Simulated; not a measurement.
# P2F6, PBE: a self-consistent calculation at fixed positions

Program: an electronic-structure code (development build), plane waves with its own PAW datasets. The cell is a known structure type with other elements put in, at an estimated volume. It was generated, and needn't be a real material.

## Input

Lengths are in Å, energies in eV and positions fractional. Keys for the starting density, mixing and convergence are left out.

```yaml
crystal:
  lattice:
    - [2.426325, 4.202512, 0.0]
    - [-2.426325, 4.202512, 0.0]
    - [0.0, -2.801674, 4.575291]
  atoms:
    - { symbol: P, position: [0.0, 0.0, 0.0] }
    - { symbol: P, position: [0.5, 0.5, 0.5] }
    - { symbol: F, position: [0.908, 0.592, 0.75] }
    - { symbol: F, position: [0.25, 0.908, 0.75] }
    - { symbol: F, position: [0.592, 0.25, 0.75] }
    - { symbol: F, position: [0.092, 0.408, 0.25] }
    - { symbol: F, position: [0.75, 0.092, 0.25] }
    - { symbol: F, position: [0.408, 0.75, 0.25] }
kpoints:
  mp_grid: { grid: [5, 5, 4], shift: [0.5, 0.5, 0.5] }
magnetization:
  spin_polarized: false
scf:
  occupations: { method: fermi_dirac }
  lower_state_search: "off"
hamiltonian:
  pseudopotentials: { kind: paw }
  xc: pbe
basis:
  ecutwfc: 420
```

## Result

- Free energy: -6358.0586 eV per cell, -794.7573 eV per atom (its zero depends on the PAW datasets)
- Energy extrapolated to zero smearing: -6358.0586 eV per cell
- Valence electrons: 52
- k-points at the start of the run: 30
- Spin: not polarised

Electrons near each atom are the smooth valence density's integral over a sphere (radii in Å: P 1.39, F 0.96). The spheres may overlap, only waves up to 11 Å⁻¹ are summed, and the values aren't ionic charges.

| Atom | Electrons |
|---|---|
| P 1 | 4.77 |
| P 2 | 4.77 |
| F 3 | 6.70 |
| F 4 | 6.70 |
| F 5 | 6.70 |
| F 6 | 6.70 |
| F 7 | 6.70 |
| F 8 | 6.70 |

Long-wave Fourier components of the smooth valence density, as its integral over the cell times exp(-iG·r), in electrons:

| h k l | d, Å | Re | Im |
|---|---|---|---|
| 1 0 -1 | 3.584 | 5.17 | 0.00 |
| 0 1 -1 | 3.584 | 5.17 | 0.00 |
| 1 1 0 | 3.584 | 5.17 | 0.00 |
| 0 1 1 | 2.658 | 1.28 | 0.00 |
| 1 0 1 | 2.658 | 1.28 | 0.00 |
| 1 1 -2 | 2.658 | 1.28 | 0.00 |
| 1 -1 0 | 2.426 | -12.4 | 0.00 |
| 2 1 -1 | 2.426 | -12.4 | 0.00 |
| 1 2 -1 | 2.426 | -12.4 | 0.00 |
| 0 0 2 | 2.288 | -25.7 | 0.00 |
| 2 1 -2 | 2.144 | 22.1 | 0.00 |
| 1 2 0 | 2.144 | 22.1 | 0.00 |
| 1 2 -2 | 2.144 | -22.1 | 0.00 |
| 1 -1 1 | 2.144 | 22.1 | 0.00 |

This state isn't known to be the ground state.
